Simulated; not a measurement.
# F6VCs, revPBE: a self-consistent calculation at fixed positions

Program: an electronic-structure code (development build), plane waves with its own PAW datasets. The cell is a known structure type with other elements put in, at an estimated volume. It was generated, and needn't be a real material.

## Input

Lengths are in Å, energies in eV and positions fractional. Keys for the starting density, mixing and convergence are left out.

```yaml
crystal:
  lattice:
    - [0.0, 4.4185065, 4.4185065]
    - [4.4185065, 0.0, 4.4185065]
    - [4.4185065, 4.4185065, 0.0]
  atoms:
    - { symbol: F, position: [0.788, 0.212, 0.212] }
    - { symbol: F, position: [0.212, 0.788, 0.212] }
    - { symbol: F, position: [0.212, 0.788, 0.788] }
    - { symbol: F, position: [0.788, 0.212, 0.788] }
    - { symbol: F, position: [0.212, 0.212, 0.788] }
    - { symbol: F, position: [0.788, 0.788, 0.212] }
    - { symbol: V, position: [0.0, 0.0, 0.0] }
    - { symbol: Cs, position: [0.5, 0.5, 0.5] }
kpoints:
  mp_grid: { grid: [4, 4, 4], shift: [0.0, 0.0, 0.0] }
magnetization:
  spin_polarized: false
scf:
  occupations: { method: fermi_dirac }
  lower_state_search: "off"
hamiltonian:
  pseudopotentials: { kind: paw }
  xc: revpbe
basis:
  ecutwfc: 420
```

## Result

- Free energy: -13457.1412 eV per cell, -1682.1426 eV per atom (its zero depends on the PAW datasets)
- Energy extrapolated to zero smearing: -13457.1412 eV per cell
- Valence electrons: 64
- k-points at the start of the run: 8
- Spin: not polarised

Electrons near each atom are the smooth valence density's integral over a sphere (radii in Å: F 0.96, V 1.40, Cs 1.40). The spheres may overlap, only waves up to 11 Å⁻¹ are summed, and the values aren't ionic charges.

| Atom | Electrons |
|---|---|
| F 1 | 6.67 |
| F 2 | 6.67 |
| F 3 | 6.67 |
| F 4 | 6.67 |
| F 5 | 6.67 |
| F 6 | 6.67 |
| V 7 | 13.41 |
| Cs 8 | 6.83 |

Long-wave Fourier components of the smooth valence density, as the integral over the cell of the density times exp(-iG·r), in electrons:

| h k l | d, Å | Re | Im |
|---|---|---|---|
| 1 1 1 | 5.102 | 13.7 | 0.00 |
| 0 0 1 | 5.102 | 13.7 | 0.00 |
| 0 1 0 | 5.102 | 13.7 | 0.00 |
| 1 0 0 | 5.102 | 13.7 | 0.00 |
| 0 1 1 | 4.418 | 29.1 | 0.00 |
| 1 0 1 | 4.418 | 29.1 | 0.00 |
| 1 1 0 | 4.418 | 29.1 | 0.00 |
| 0 1 -1 | 3.124 | 2.86 | 0.00 |
| 1 0 -1 | 3.124 | 2.86 | 0.00 |
| 1 1 2 | 3.124 | 2.86 | 0.00 |
| 1 2 1 | 3.124 | 2.86 | 0.00 |
| 1 -1 0 | 3.124 | 2.86 | 0.00 |
| 2 1 1 | 3.124 | 2.86 | 0.00 |
| 1 2 0 | 2.664 | 3.16 | 0.00 |

This state isn't known to be the ground state.
